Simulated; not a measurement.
# Hg16Sr8, r2SCAN: a self-consistent calculation at fixed positions

Program: an electronic-structure code (development build), plane waves with its own PAW datasets. The cell is strained, with displaced atoms. It was generated, and needn't be a real material.

## Input

Lengths are in Å, energies in eV and positions fractional. Keys for the starting density, mixing and convergence are left out.

```yaml
crystal:
  lattice:
    - [7.611478, 4.410395, -0.019181]
    - [-4.902117, 8.522527, 0.027154]
    - [5.005555, 0.084332, 7.892732]
  atoms:
    - { symbol: Hg, position: [0.04336, 0.314553, 0.249596] }
    - { symbol: Hg, position: [0.040308, 0.811157, 0.250547] }
    - { symbol: Hg, position: [0.540969, 0.064387, 0.247902] }
    - { symbol: Hg, position: [0.28374, 0.192862, 0.753122] }
    - { symbol: Hg, position: [0.535954, 0.568569, 0.255682] }
    - { symbol: Hg, position: [0.28722, 0.687831, 0.750418] }
    - { symbol: Hg, position: [0.792414, 0.43888, 0.752223] }
    - { symbol: Hg, position: [0.793327, 0.941095, 0.752896] }
    - { symbol: Hg, position: [0.208698, 0.060278, 0.249618] }
    - { symbol: Hg, position: [0.209582, 0.561423, 0.247468] }
    - { symbol: Hg, position: [0.714431, 0.311383, 0.246253] }
    - { symbol: Hg, position: [0.466396, 0.437584, 0.749408] }
    - { symbol: Hg, position: [0.709384, 0.817806, 0.248689] }
    - { symbol: Hg, position: [0.456695, 0.935036, 0.7494] }
    - { symbol: Hg, position: [0.954679, 0.188402, 0.753073] }
    - { symbol: Hg, position: [0.960307, 0.686764, 0.75038] }
    - { symbol: Sr, position: [0.992501, 0.005331, 0.004162] }
    - { symbol: Sr, position: [0.994996, 0.499549, 0.000308] }
    - { symbol: Sr, position: [0.499619, 0.253487, 0.999214] }
    - { symbol: Sr, position: [0.249021, 0.37956, 0.503162] }
    - { symbol: Sr, position: [0.501323, 0.750028, 0.000903] }
    - { symbol: Sr, position: [0.25175, 0.872784, 0.497293] }
    - { symbol: Sr, position: [0.744529, 0.125084, 0.499926] }
    - { symbol: Sr, position: [0.751818, 0.624636, 0.503082] }
kpoints:
  mp_grid: { grid: [3, 2, 3], shift: [0.5, 0.5, 0.0] }
magnetization:
  spin_polarized: false
scf:
  occupations: { method: fermi_dirac }
  lower_state_search: "off"
hamiltonian:
  pseudopotentials: { kind: paw }
  xc: r2scan
basis:
  ecutwfc: 500
```

## Result

- Free energy: -249699.5708 eV per cell, -10404.1488 eV per atom (its zero depends on the PAW datasets)
- Energy extrapolated to zero smearing: -249699.3515 eV per cell
- Valence electrons: 400
- k-points at the start of the run: 9
- Spin: not polarised

Electrons near each atom are the smooth valence density's integral over a sphere (radii in Å: Hg 1.40, Sr 1.40). The spheres may overlap, only waves up to 11 Å⁻¹ are summed, and the values aren't ionic charges.

| Atom | Electrons |
|---|---|
| Hg 1 | 18.66 |
| Hg 2 | 18.65 |
| Hg 3 | 18.66 |
| Hg 4 | 18.65 |
| Hg 5 | 18.65 |
| Hg 6 | 18.65 |
| Hg 7 | 18.67 |
| Hg 8 | 18.65 |
| Hg 9 | 18.65 |
| Hg 10 | 18.66 |
| Hg 11 | 18.65 |
| Hg 12 | 18.65 |
| Hg 13 | 18.66 |
| Hg 14 | 18.64 |
| Hg 15 | 18.67 |
| Hg 16 | 18.66 |
| Sr 17 | 7.99 |
| Sr 18 | 7.98 |
| Sr 19 | 7.98 |
| Sr 20 | 7.98 |
| Sr 21 | 7.98 |
| Sr 22 | 7.98 |
| Sr 23 | 7.98 |
| Sr 24 | 7.98 |

Long-wave Fourier components of the smooth valence density, as its integral over the cell times exp(-iG·r), in electrons:

| h k l | d, Å | Re | Im |
|---|---|---|---|
| 0 1 0 | 9.403 | -0.66 | 0.11 |
| 0 0 1 | 7.909 | 1.78 | -0.05 |
| 1 0 0 | 7.702 | 1.62 | 0.61 |
| 1 0 1 | 7.674 | -0.08 | 1.97 |
| 0 1 -1 | 7.172 | -0.02 | 0.12 |
| 1 1 0 | 6.429 | 1.23 | 0.24 |
| 1 -1 1 | 6.401 | 1.78 | 1.18 |
| 1 -1 0 | 5.579 | -1.84 | 2.60 |
| 1 1 1 | 5.575 | 0.67 | 1.14 |
| 0 1 1 | 5.334 | 1.54 | -3.29 |
| 0 2 0 | 4.702 | -0.22 | 0.40 |
| 0 2 -1 | 4.687 | -0.50 | 0.77 |
| 1 1 -1 | 4.555 | -1.34 | -1.22 |
| 1 -1 2 | 4.534 | 1.02 | 0.42 |

This state isn't known to be the ground state.
